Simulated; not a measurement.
# Ag4S12Ba4, a composed functional: a self-consistent calculation at fixed positions

Program: an electronic-structure code (development build), plane waves with its own PAW datasets. The cell is a slab in vacuum. It was generated, and needn't be a real material.

## Input

Lengths are in Å, energies in eV and positions fractional. Keys for the starting density, mixing and convergence are left out.

```yaml
crystal:
  lattice:
    - [7.801673, 0.0, 0.0]
    - [0.009959, 8.115238, 0.0]
    - [0.0, 0.0, 22.92505137]
  atoms:
    - { symbol: Ag, position: [0.069387, 0.743006, 0.42222114] }
    - { symbol: Ag, position: [0.224773, 0.716164, 0.57863765] }
    - { symbol: Ag, position: [0.057752, 0.250617, 0.41943405] }
    - { symbol: Ag, position: [0.202404, 0.208017, 0.57344981] }
    - { symbol: S, position: [0.260974, 0.999839, 0.4028315] }
    - { symbol: S, position: [0.426522, 0.977655, 0.55524697] }
    - { symbol: S, position: [0.875877, 0.497813, 0.43471065] }
    - { symbol: S, position: [0.011364, 0.465958, 0.58951496] }
    - { symbol: S, position: [0.675191, 0.825353, 0.37172963] }
    - { symbol: S, position: [0.812831, 0.818591, 0.52407022] }
    - { symbol: S, position: [0.463431, 0.321012, 0.47070284] }
    - { symbol: S, position: [0.610718, 0.291677, 0.62666346] }
    - { symbol: Ba, position: [0.587433, 0.993144, 0.4612754] }
    - { symbol: Ba, position: [0.72368, 0.964124, 0.61240799] }
    - { symbol: Ba, position: [0.569058, 0.498537, 0.38056003] }
    - { symbol: Ba, position: [0.701006, 0.481206, 0.53409868] }
    - { symbol: S, position: [0.704115, 0.188009, 0.37077343] }
    - { symbol: S, position: [0.820662, 0.165623, 0.5218888] }
    - { symbol: S, position: [0.44674, 0.668588, 0.4745316] }
    - { symbol: S, position: [0.595145, 0.63211, 0.62922657] }
kpoints:
  mp_grid: { grid: [3, 3, 1], shift: [0.5, 0.5, 0.0] }
magnetization:
  spin_polarized: false
scf:
  occupations: { method: fermi_dirac }
  lower_state_search: "off"
hamiltonian:
  pseudopotentials: { kind: paw }
  xc: { exchange: pbe, correlation: none }
efield:
  axis: 3
  dipole_correction: true
  amplitude: 0.149
basis:
  ecutwfc: 420
```

## Result

- Free energy: -64168.0517 eV per cell, -3208.4026 eV per atom (its zero depends on the PAW datasets)
- Energy extrapolated to zero smearing: -64167.6790 eV per cell
- Valence electrons: 188
- k-points at the start of the run: 5
- Spin: not polarised

Electrons near each atom are the smooth valence density's integral over a sphere (radii in Å: Ag 1.40, S 1.32, Ba 1.40). The spheres may overlap, only waves up to 11 Å⁻¹ are summed, and the values aren't ionic charges.

| Atom | Electrons |
|---|---|
| Ag 1 | 17.83 |
| Ag 2 | 17.78 |
| Ag 3 | 17.84 |
| Ag 4 | 17.81 |
| S 5 | 5.10 |
| S 6 | 5.38 |
| S 7 | 5.37 |
| S 8 | 5.12 |
| S 9 | 5.16 |
| S 10 | 5.40 |
| S 11 | 5.28 |
| S 12 | 5.06 |
| Ba 13 | 7.81 |
| Ba 14 | 7.65 |
| Ba 15 | 7.60 |
| Ba 16 | 7.76 |
| S 17 | 5.10 |
| S 18 | 5.27 |
| S 19 | 5.21 |
| S 20 | 5.10 |

Long-wave Fourier components of the smooth valence density, as its integral over the cell times exp(-iG·r), in electrons:

| h k l | d, Å | Re | Im |
|---|---|---|---|
| 0 0 1 | 22.925 | -161 | -2.29 |
| 0 0 2 | 11.463 | 92.9 | 2.82 |
| 0 1 0 | 8.115 | -0.54 | -0.47 |
| 1 0 0 | 7.802 | 7.82 | -5.55 |
| 0 1 1 | 7.650 | -0.89 | 0.52 |
| 0 1 -1 | 7.650 | 1.12 | 0.34 |
| 0 0 3 | 7.642 | -16.3 | -1.16 |
| 1 0 1 | 7.386 | -3.03 | 0.10 |
| 1 0 -1 | 7.386 | -14.8 | 15.4 |
| 0 1 2 | 6.623 | 2.11 | -1.14 |
| 0 1 -2 | 6.623 | -0.49 | 0.41 |
| 1 0 2 | 6.449 | -0.58 | 2.48 |
| 1 0 -2 | 6.449 | 19.5 | -23.6 |
| 0 0 4 | 5.731 | -39.5 | -1.64 |

This state isn't known to be the ground state.
